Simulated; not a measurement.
# Co2TaGa, r2SCAN with spin-orbit coupling: a self-consistent calculation at fixed positions

Program: an electronic-structure code (development build), plane waves with its own PAW datasets. The cell matches entry 1524886 of the Crystallography Open Database, at 0.992 times its volume per atom.

## Input

Lengths are in Å, energies in eV and positions fractional. Keys for the starting density, mixing and convergence are left out.

```yaml
crystal:
  lattice:
    - [0.0, 2.953719, 2.953719]
    - [2.953719, 0.0, 2.953719]
    - [2.953719, 2.953719, 0.0]
  atoms:
    - { symbol: Co, position: [0.25, 0.25, 0.25], spin: 3, spin_axis: [0.0, 0.70711, 0.70711] }
    - { symbol: Co, position: [0.75, 0.75, 0.75], spin: 3, spin_axis: [0.0, 0.70711, 0.70711] }
    - { symbol: Ta, position: [0.5, 0.5, 0.5] }
    - { symbol: Ga, position: [0.0, 0.0, 0.0] }
kpoints:
  mp_grid: { grid: [5, 5, 5], shift: [0.0, 0.0, 0.0] }
magnetization:
  noncollinear: true
  spin_orbit: true
scf:
  occupations: { method: fermi_dirac }
hamiltonian:
  pseudopotentials: { kind: paw_fr }
  xc: r2scan
basis:
  ecutwfc: 500
```

## Result

- Free energy: -23970.0787 eV per cell, -5992.5197 eV per atom (its zero depends on the PAW datasets)
- Energy extrapolated to zero smearing: -23970.0707 eV per cell
- Valence electrons: 60
- k-points at the start of the run: 27
- Spin: spinor wavefunctions
- Total spin moment of the cell: about (0.0, 1.4, 1.4) μB

Electrons near each atom are the smooth valence density's integral over a sphere (radii in Å: Co 1.39, Ta 1.40, Ga 1.40). The spheres may overlap, only waves up to 11 Å⁻¹ are summed, and the values aren't ionic charges. The spin moments are the program's own, under a smooth weight round each atom that overlaps its neighbours', so an atom can show some of a neighbour's spin and they needn't add up to the total.

| Atom | Electrons | Spin moment (x, y, z), μB |
|---|---|---|
| Co 1 | 17.18 | 0.00, 0.77, 0.77 |
| Co 2 | 17.18 | 0.00, 0.77, 0.77 |
| Ta 3 | 11.60 | 0.00, -0.07, -0.07 |
| Ga 4 | 12.62 | 0.00, 0.00, 0.00 |

Long-wave Fourier components of the smooth valence density, as the integral over the cell of the density times exp(-iG·r), in electrons:

| h k l | d, Å | Re | Im |
|---|---|---|---|
| 0 0 1 | 3.411 | 2.20 | 0.00 |
| 0 1 0 | 3.411 | 2.20 | 0.00 |
| 1 0 0 | 3.411 | 2.20 | 0.00 |
| 1 1 1 | 3.411 | 2.20 | 0.00 |
| 0 1 1 | 2.954 | -9.62 | 0.00 |
| 1 0 1 | 2.954 | -9.62 | 0.00 |
| 1 1 0 | 2.954 | -9.62 | 0.00 |
| 0 1 -1 | 2.089 | 30.7 | 0.00 |
| 1 0 -1 | 2.089 | 30.7 | 0.00 |
| 1 1 2 | 2.089 | 30.7 | 0.00 |
| 1 -1 0 | 2.089 | 30.7 | 0.00 |
| 1 2 1 | 2.089 | 30.7 | 0.00 |
| 2 1 1 | 2.089 | 30.7 | 0.00 |
| 0 1 2 | 1.781 | 3.67 | 0.00 |

This state isn't known to be the ground state.
